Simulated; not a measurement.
# Al3Pd3Ge2Ni, r2SCAN: a self-consistent calculation at fixed positions

Program: an electronic-structure code (development build), plane waves with its own PAW datasets. The cell is a known structure type with other elements put in, at an estimated volume. It was generated, and needn't be a real material.

## Input

Lengths are in Å, energies in eV and positions fractional. Keys for the starting density, mixing and convergence are left out.

```yaml
crystal:
  lattice:
    - [3.16036, 5.473904, 0.0]
    - [-3.16036, 5.473904, 0.0]
    - [0.0, 0.0, 3.781189]
  atoms:
    - { symbol: Al, position: [0.2268, 0.7732, 0.5] }
    - { symbol: Al, position: [0.7732, 0.0, 0.5] }
    - { symbol: Al, position: [0.0, 0.2268, 0.5] }
    - { symbol: Pd, position: [0.5963, 0.4037, 0.0] }
    - { symbol: Pd, position: [0.4037, 0.0, 0.0] }
    - { symbol: Pd, position: [0.0, 0.5963, 0.0] }
    - { symbol: Ge, position: [0.33333, 0.33334, 0.5] }
    - { symbol: Ge, position: [0.66667, 0.66666, 0.5] }
    - { symbol: Ni, position: [0.0, 0.0, 0.0] }
kpoints:
  mp_grid: { grid: [4, 4, 5], shift: [0.0, 0.0, 0.0] }
magnetization:
  spin_polarized: false
scf:
  occupations: { method: fermi_dirac, width: 0.039 }
  lower_state_search: "off"
hamiltonian:
  pseudopotentials: { kind: paw }
  xc: r2scan
basis:
  ecutwfc: 500
```

## Result

- Free energy: -37031.1294 eV per cell, -4114.5699 eV per atom (its zero depends on the PAW datasets)
- Energy extrapolated to zero smearing: -37031.1229 eV per cell
- Valence electrons: 109
- k-points at the start of the run: 12
- Spin: not polarised

Electrons near each atom are the smooth valence density's integral over a sphere (radii in Å: Al 1.40, Pd 1.40, Ge 1.40, Ni 1.38). The spheres may overlap, only waves up to 11 Å⁻¹ are summed, and the values aren't ionic charges.

| Atom | Electrons |
|---|---|
| Al 1 | 2.51 |
| Al 2 | 2.51 |
| Al 3 | 2.51 |
| Pd 4 | 17.39 |
| Pd 5 | 17.39 |
| Pd 6 | 17.39 |
| Ge 7 | 13.19 |
| Ge 8 | 13.19 |
| Ni 9 | 18.24 |

Long-wave Fourier components of the smooth valence density, as its integral over the cell times exp(-iG·r), in electrons:

| h k l | d, Å | Re | Im |
|---|---|---|---|
| 1 1 0 | 5.474 | -3.45 | 0.00 |
| 0 1 0 | 5.474 | -3.45 | 0.00 |
| 1 0 0 | 5.474 | -3.45 | 0.00 |
| 0 0 1 | 3.781 | 30.9 | 0.00 |
| 1 2 0 | 3.160 | 17.9 | -24.2 |
| 2 1 0 | 3.160 | 17.9 | 24.2 |
| 1 -1 0 | 3.160 | 17.9 | -24.2 |
| 0 1 1 | 3.111 | 15.3 | 0.00 |
| 0 1 -1 | 3.111 | 15.3 | 0.00 |
| 1 0 1 | 3.111 | 15.3 | 0.00 |
| 1 0 -1 | 3.111 | 15.3 | 0.00 |
| 1 1 1 | 3.111 | 15.3 | 0.00 |
| 1 1 -1 | 3.111 | 15.3 | 0.00 |
| 2 2 0 | 2.737 | 22.1 | 0.00 |

This state isn't known to be the ground state.
